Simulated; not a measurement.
# HfBr6Fe6, PBE: a self-consistent calculation at fixed positions

Program: an electronic-structure code (development build), plane waves with its own PAW datasets. The cell is a known structure type with other elements put in, then strained and with its atoms displaced. It was generated, and needn't be a real material.

## Input

Lengths are in Å, energies in eV and positions fractional. Keys for the starting density, mixing and convergence are left out.

```yaml
crystal:
  lattice:
    - [2.856196, 4.793764, -0.0606]
    - [-2.888801, 4.812588, 0.017293]
    - [-0.124822, -0.040067, 8.83255]
  atoms:
    - { symbol: Hf, position: [0.99121, 0.999631, 0.999536] }
    - { symbol: Br, position: [0.339783, 0.334884, 0.498044] }
    - { symbol: Br, position: [0.673381, 0.656071, 0.497947] }
    - { symbol: Br, position: [0.33094, 0.335734, 0.996786] }
    - { symbol: Br, position: [0.666723, 0.667852, 0.004218] }
    - { symbol: Br, position: [0.994016, 0.007107, 0.34622] }
    - { symbol: Br, position: [0.001192, 0.001798, 0.654668] }
    - { symbol: Fe, position: [0.503715, 0.50182, 0.259173] }
    - { symbol: Fe, position: [0.509637, 0.998862, 0.253357] }
    - { symbol: Fe, position: [0.993832, 0.507987, 0.248449] }
    - { symbol: Fe, position: [0.998302, 0.50705, 0.740402] }
    - { symbol: Fe, position: [0.486132, 0.995724, 0.750104] }
    - { symbol: Fe, position: [0.493796, 0.493234, 0.747491] }
kpoints:
  mp_grid: { grid: [4, 4, 2], shift: [0.5, 0.5, 0.5] }
magnetization:
  spin_polarized: false
scf:
  occupations: { method: fermi_dirac }
  lower_state_search: "off"
hamiltonian:
  pseudopotentials: { kind: paw }
  xc: pbe
basis:
  ecutwfc: 420
```

## Result

- Free energy: -59290.1638 eV per cell, -4560.7818 eV per atom (its zero depends on the PAW datasets)
- Energy extrapolated to zero smearing: -59289.5946 eV per cell
- Valence electrons: 164
- k-points at the start of the run: 16
- Spin: not polarised

Electrons near each atom are the smooth valence density's integral over a sphere (radii in Å: Hf 1.40, Br 1.40, Fe 1.40). The spheres may overlap, only waves up to 11 Å⁻¹ are summed, and the values aren't ionic charges.

| Atom | Electrons |
|---|---|
| Hf 1 | 23.54 |
| Br 2 | 6.13 |
| Br 3 | 6.14 |
| Br 4 | 6.09 |
| Br 5 | 6.09 |
| Br 6 | 6.03 |
| Br 7 | 6.03 |
| Fe 8 | 15.32 |
| Fe 9 | 15.26 |
| Fe 10 | 15.28 |
| Fe 11 | 15.27 |
| Fe 12 | 15.25 |
| Fe 13 | 15.30 |

Long-wave Fourier components of the smooth valence density, as its integral over the cell times exp(-iG·r), in electrons:

| h k l | d, Å | Re | Im |
|---|---|---|---|
| 0 0 1 | 8.830 | 15.1 | -0.11 |
| 0 1 0 | 4.944 | -6.43 | 1.05 |
| 1 0 0 | 4.915 | -5.98 | 1.63 |
| 1 1 0 | 4.803 | -5.78 | 1.64 |
| 0 0 2 | 4.415 | -45.0 | 0.15 |
| 0 1 1 | 4.350 | 18.0 | 0.51 |
| 1 0 -1 | 4.347 | 12.8 | 0.69 |
| 0 1 -1 | 4.279 | 16.7 | 0.19 |
| 1 0 1 | 4.243 | 19.8 | 0.96 |
| 1 1 -1 | 4.236 | 15.0 | 0.97 |
| 1 1 1 | 4.203 | 15.4 | 1.41 |
| 1 0 -2 | 3.332 | 33.4 | 4.18 |
| 0 1 2 | 3.325 | 33.4 | 0.12 |
| 1 1 -2 | 3.265 | 33.5 | -1.48 |

This state isn't known to be the ground state.
